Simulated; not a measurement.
# Hg5Eu5Cu2Au6, PBE: a self-consistent calculation at fixed positions

Program: an electronic-structure code (development build), plane waves with its own PAW datasets. The cell is a stack of two films. It was generated, and needn't be a real material.

## Input

Lengths are in Å, energies in eV and positions fractional. Keys for the starting density, mixing and convergence are left out.

```yaml
crystal:
  lattice:
    - [3.833399, 0.003096, 0.069631]
    - [-0.003096, -3.823051, -0.039014]
    - [0.491538, 0.275406, 27.96437]
  atoms:
    - { symbol: Hg, position: [0.322168, 0.205159, 0.03197] }
    - { symbol: Hg, position: [0.303429, 0.21808, 0.170841] }
    - { symbol: Hg, position: [0.328295, 0.203143, 0.310209] }
    - { symbol: Hg, position: [0.313259, 0.220633, 0.444365] }
    - { symbol: Hg, position: [0.319934, 0.20603, 0.584293] }
    - { symbol: Eu, position: [0.801324, 0.723342, 0.103375] }
    - { symbol: Eu, position: [0.798427, 0.711391, 0.2404] }
    - { symbol: Eu, position: [0.806356, 0.722663, 0.377185] }
    - { symbol: Eu, position: [0.809892, 0.737329, 0.514169] }
    - { symbol: Eu, position: [0.798131, 0.710208, 0.650859] }
    - { symbol: Cu, position: [0.754522, 0.034186, 0.733518] }
    - { symbol: Cu, position: [0.774233, 0.030367, 0.878877] }
    - { symbol: Au, position: [0.263311, 0.528826, 0.730562] }
    - { symbol: Au, position: [0.269458, 0.559749, 0.880849] }
    - { symbol: Au, position: [0.270692, 0.042506, 0.809133] }
    - { symbol: Au, position: [0.262178, 0.034258, 0.951443] }
    - { symbol: Au, position: [0.772819, 0.545486, 0.80786] }
    - { symbol: Au, position: [0.763616, 0.550149, 0.955449] }
kpoints:
  mp_grid: { grid: [5, 5, 1], shift: [0.0, 0.0, 0.5] }
magnetization:
  spin_polarized: false
scf:
  occupations: { method: fermi_dirac }
  lower_state_search: "off"
hamiltonian:
  pseudopotentials: { kind: paw }
  xc: pbe
basis:
  ecutwfc: 420
```

## Result

- Free energy: -205016.4314 eV per cell, -11389.8017 eV per atom (its zero depends on the PAW datasets)
- Energy extrapolated to zero smearing: -205014.2550 eV per cell
- Valence electrons: 337
- k-points at the start of the run: 13
- Spin: not polarised

Electrons near each atom are the smooth valence density's integral over a sphere (radii in Å: Hg 1.40, Eu 1.40, Cu 1.40, Au 1.40). The spheres may overlap, only waves up to 11 Å⁻¹ are summed, and the values aren't ionic charges.

| Atom | Electrons |
|---|---|
| Hg 1 | 18.76 |
| Hg 2 | 18.63 |
| Hg 3 | 18.63 |
| Hg 4 | 18.64 |
| Hg 5 | 18.64 |
| Eu 6 | 14.70 |
| Eu 7 | 14.71 |
| Eu 8 | 14.72 |
| Eu 9 | 14.71 |
| Eu 10 | 14.79 |
| Cu 11 | 18.56 |
| Cu 12 | 18.64 |
| Au 13 | 17.92 |
| Au 14 | 18.08 |
| Au 15 | 18.04 |
| Au 16 | 18.20 |
| Au 17 | 18.03 |
| Au 18 | 17.92 |

Long-wave Fourier components of the smooth valence density, as its integral over the cell times exp(-iG·r), in electrons:

| h k l | d, Å | Re | Im |
|---|---|---|---|
| 0 0 1 | 27.947 | 34.5 | 49.4 |
| 0 0 2 | 13.973 | -13.5 | 39.3 |
| 0 0 3 | 9.316 | -13.6 | 4.38 |
| 0 0 4 | 6.987 | 2.53 | 5.35 |
| 0 0 5 | 5.589 | -0.72 | 17.6 |
| 0 0 6 | 4.658 | -11.1 | 4.56 |
| 0 0 7 | 3.992 | 13.8 | -15.3 |
| 1 0 0 | 3.832 | -11.3 | -8.91 |
| 0 1 0 | 3.822 | 12.7 | -12.3 |
| 1 0 1 | 3.814 | -13.4 | 0.96 |
| 0 1 -1 | 3.797 | 14.1 | -4.00 |
| 1 0 -1 | 3.778 | 12.5 | -10.1 |
| 0 1 1 | 3.777 | -9.27 | -2.03 |
| 1 0 2 | 3.729 | -3.16 | -14.0 |

This state isn't known to be the ground state.
